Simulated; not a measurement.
# Pb4Te2O10, r2SCAN: a self-consistent calculation at fixed positions

Program: an electronic-structure code (development build), plane waves with its own PAW datasets. The cell is strained, with displaced atoms. It was generated, and needn't be a real material.

## Input

Lengths are in Å, energies in eV and positions fractional. Keys for the starting density, mixing and convergence are left out.

```yaml
crystal:
  lattice:
    - [0.008947, 5.583051, 0.005842]
    - [6.371701, -2.78127, -0.003542]
    - [-2.298476, 2.781431, -6.108139]
  atoms:
    - { symbol: Pb, position: [0.272346, 0.385971, 0.813348] }
    - { symbol: Pb, position: [0.307542, 0.920766, 0.317404] }
    - { symbol: Pb, position: [0.613965, 0.026163, 0.81319] }
    - { symbol: Pb, position: [0.612728, 0.551634, 0.297271] }
    - { symbol: Te, position: [0.974749, 0.741133, 0.811688] }
    - { symbol: Te, position: [0.947744, 0.206575, 0.301859] }
    - { symbol: O, position: [0.704817, 0.499216, 0.961074] }
    - { symbol: O, position: [0.867962, 0.997734, 0.446153] }
    - { symbol: O, position: [0.254457, 0.911982, 0.701195] }
    - { symbol: O, position: [0.968469, 0.403442, 0.18507] }
    - { symbol: O, position: [0.101065, 0.48075, 0.564102] }
    - { symbol: O, position: [0.813902, 0.960316, 0.057749] }
    - { symbol: O, position: [0.593874, 0.235717, 0.439124] }
    - { symbol: O, position: [0.192499, 0.719533, 0.929456] }
    - { symbol: O, position: [0.268731, 0.185885, 0.15803] }
    - { symbol: O, position: [0.734042, 0.716088, 0.69591] }
kpoints:
  mp_grid: { grid: [4, 3, 3], shift: [0.0, 0.5, 0.5] }
magnetization:
  spin_polarized: false
scf:
  occupations: { method: gaussian, width: 0.0122 }
  lower_state_search: "off"
hamiltonian:
  pseudopotentials: { kind: paw }
  xc: r2scan
basis:
  ecutwfc: 500
```

## Result

- Free energy: -67348.8081 eV per cell, -4209.3005 eV per atom (its zero depends on the PAW datasets)
- Energy extrapolated to zero smearing: -67348.8081 eV per cell
- Valence electrons: 148
- k-points at the start of the run: 19
- Spin: not polarised

Electrons near each atom are the smooth valence density's integral over a sphere (radii in Å: Pb 1.40, Te 1.40, O 0.95). The spheres may overlap, only waves up to 11 Å⁻¹ are summed, and the values aren't ionic charges.

| Atom | Electrons |
|---|---|
| Pb 1 | 11.84 |
| Pb 2 | 11.93 |
| Pb 3 | 12.04 |
| Pb 4 | 11.99 |
| Te 5 | 16.24 |
| Te 6 | 15.79 |
| O 7 | 5.69 |
| O 8 | 5.73 |
| O 9 | 6.01 |
| O 10 | 5.83 |
| O 11 | 5.75 |
| O 12 | 5.91 |
| O 13 | 5.83 |
| O 14 | 5.89 |
| O 15 | 5.94 |
| O 16 | 5.92 |

Long-wave Fourier components of the smooth valence density, as the integral over the cell of the density times exp(-iG·r), in electrons:

| h k l | d, Å | Re | Im |
|---|---|---|---|
| 0 0 1 | 6.111 | 3.44 | 0.27 |
| 0 1 0 | 5.967 | 5.04 | 0.94 |
| 0 1 -1 | 5.305 | 20.7 | 9.59 |
| 1 0 0 | 4.949 | 12.7 | 4.08 |
| 1 -1 1 | 4.933 | 11.0 | -6.96 |
| 1 0 1 | 4.444 | 7.48 | -1.63 |
| 1 -1 0 | 4.444 | -0.81 | -2.45 |
| 0 1 1 | 3.671 | -27.0 | 4.10 |
| 1 0 -1 | 3.438 | -2.99 | -0.20 |
| 1 -1 2 | 3.428 | 0.51 | -2.83 |
| 1 1 0 | 3.386 | -3.40 | 1.86 |
| 1 -2 1 | 3.376 | -0.47 | 4.57 |
| 0 1 -2 | 3.219 | -0.27 | -5.14 |
| 0 2 -1 | 3.155 | 5.63 | 5.49 |

This state isn't known to be the ground state.
